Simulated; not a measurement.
# MgSbF6, PBE: a self-consistent calculation at fixed positions

Program: an electronic-structure code (development build), plane waves with its own PAW datasets. The cell is a known structure type with other elements put in, then strained and with its atoms displaced. It was generated, and needn't be a real material.

## Input

Lengths are in Å, energies in eV and positions fractional. Keys for the starting density, mixing and convergence are left out.

```yaml
crystal:
  lattice:
    - [2.763236, 4.561244, 0.012858]
    - [-2.57427, 4.452145, 0.041181]
    - [-2.662363, 1.475332, 4.729055]
  atoms:
    - { symbol: Mg, position: [0.981345, 0.999583, 0.983761] }
    - { symbol: Sb, position: [0.487004, 0.008972, 0.490455] }
    - { symbol: F, position: [0.237941, 0.863591, 0.770429] }
    - { symbol: F, position: [0.908455, 0.522028, 0.749597] }
    - { symbol: F, position: [0.608208, 0.140863, 0.762849] }
    - { symbol: F, position: [0.763115, 0.132051, 0.23529] }
    - { symbol: F, position: [0.094892, 0.54846, 0.224597] }
    - { symbol: F, position: [0.3834, 0.851324, 0.228424] }
kpoints:
  mp_grid: { grid: [4, 5, 4], shift: [0.5, 0.0, 0.5] }
magnetization:
  spin_polarized: false
scf:
  occupations: { method: fermi_dirac }
  lower_state_search: "off"
hamiltonian:
  pseudopotentials: { kind: paw }
  xc: pbe
basis:
  ecutwfc: 420
```

## Result

- Free energy: -13262.3389 eV per cell, -1657.7924 eV per atom (its zero depends on the PAW datasets)
- Energy extrapolated to zero smearing: -13262.2804 eV per cell
- Valence electrons: 67
- k-points at the start of the run: 40
- Spin: not polarised

Electrons near each atom are the smooth valence density's integral over a sphere (radii in Å: Mg 1.40, Sb 1.40, F 0.96). The spheres may overlap, only waves up to 11 Å⁻¹ are summed, and the values aren't ionic charges.

| Atom | Electrons |
|---|---|
| Mg 1 | 10.10 |
| Sb 2 | 12.83 |
| F 3 | 6.69 |
| F 4 | 6.67 |
| F 5 | 6.70 |
| F 6 | 6.68 |
| F 7 | 6.73 |
| F 8 | 6.66 |

Long-wave Fourier components of the smooth valence density, as its integral over the cell times exp(-iG·r), in electrons:

| h k l | d, Å | Re | Im |
|---|---|---|---|
| 0 0 1 | 4.705 | 0.72 | 0.22 |
| 1 0 0 | 4.434 | -0.98 | -0.32 |
| 0 1 1 | 4.314 | -0.53 | 1.39 |
| 1 1 0 | 4.275 | -1.86 | 3.11 |
| 1 0 -1 | 3.904 | 20.3 | -0.51 |
| 1 1 1 | 3.818 | 20.6 | 0.55 |
| 0 1 0 | 3.773 | 21.4 | 2.44 |
| 1 0 1 | 2.812 | 12.6 | 1.66 |
| 0 1 2 | 2.800 | 12.3 | 1.18 |
| 1 1 -1 | 2.761 | 13.2 | 2.12 |
| 1 -1 -1 | 2.667 | -2.15 | 0.01 |
| 2 1 0 | 2.664 | -1.09 | 2.63 |
| 1 2 1 | 2.571 | 2.72 | 3.49 |
| 1 0 -2 | 2.420 | -2.20 | 0.62 |

This state isn't known to be the ground state.
